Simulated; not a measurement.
# Hg, LDA: a self-consistent calculation at fixed positions

Program: an electronic-structure code (development build), plane waves with its own PAW datasets. The cell matches entry 1541226 of the Crystallography Open Database, at 1.036 times its volume per atom.

## Input

Lengths are in Å, energies in eV and positions fractional. Keys for the starting density, mixing and convergence are left out.

```yaml
crystal:
  lattice:
    - [1.7505115, 1.01066237, 2.26048711]
    - [-1.7505115, 1.01066237, 2.26048711]
    - [0.0, -2.02131462, 2.26048711]
  atoms:
    - { symbol: Hg, position: [0.0, 0.0, 0.0] }
kpoints:
  mp_grid: { grid: [6, 6, 6], shift: [0.5, 0.5, 0.5] }
magnetization:
  spin_polarized: false
scf:
  occupations: { method: fermi_dirac }
  lower_state_search: "off"
hamiltonian:
  pseudopotentials: { kind: paw }
  xc: lda
basis:
  ecutwfc: 420
```

## Result

- Free energy: -13522.3833 eV per cell, -13522.3833 eV per atom (its zero depends on the PAW datasets)
- Energy extrapolated to zero smearing: -13522.3758 eV per cell
- Valence electrons: 20
- k-points at the start of the run: 28
- Spin: not polarised

Electrons near each atom are the smooth valence density's integral over a sphere (radii in Å: Hg 1.40). The spheres may overlap, only waves up to 11 Å⁻¹ are summed, and the values aren't ionic charges.

| Atom | Electrons |
|---|---|
| Hg 1 | 18.55 |

Long-wave Fourier components of the smooth valence density, as its integral over the cell times exp(-iG·r), in electrons:

| h k l | d, Å | Re | Im |
|---|---|---|---|
| 0 0 1 | 2.768 | 11.6 | 0.00 |
| 0 1 0 | 2.768 | 11.6 | 0.00 |
| 1 0 0 | 2.768 | 11.6 | 0.00 |
| 1 1 1 | 2.260 | 9.25 | 0.00 |
| 0 1 1 | 2.260 | 9.25 | 0.00 |
| 1 0 1 | 2.260 | 9.25 | 0.00 |
| 1 1 0 | 2.260 | 9.25 | 0.00 |
| 0 1 -1 | 1.750 | 6.13 | 0.00 |
| 1 0 -1 | 1.750 | 6.13 | 0.00 |
| 1 -1 0 | 1.750 | 6.13 | 0.00 |
| 1 1 2 | 1.480 | 4.17 | 0.00 |
| 1 2 1 | 1.480 | 4.17 | 0.00 |
| 2 1 1 | 1.480 | 4.17 | 0.00 |
| 1 1 -1 | 1.480 | 4.14 | 0.00 |

This state isn't known to be the ground state.
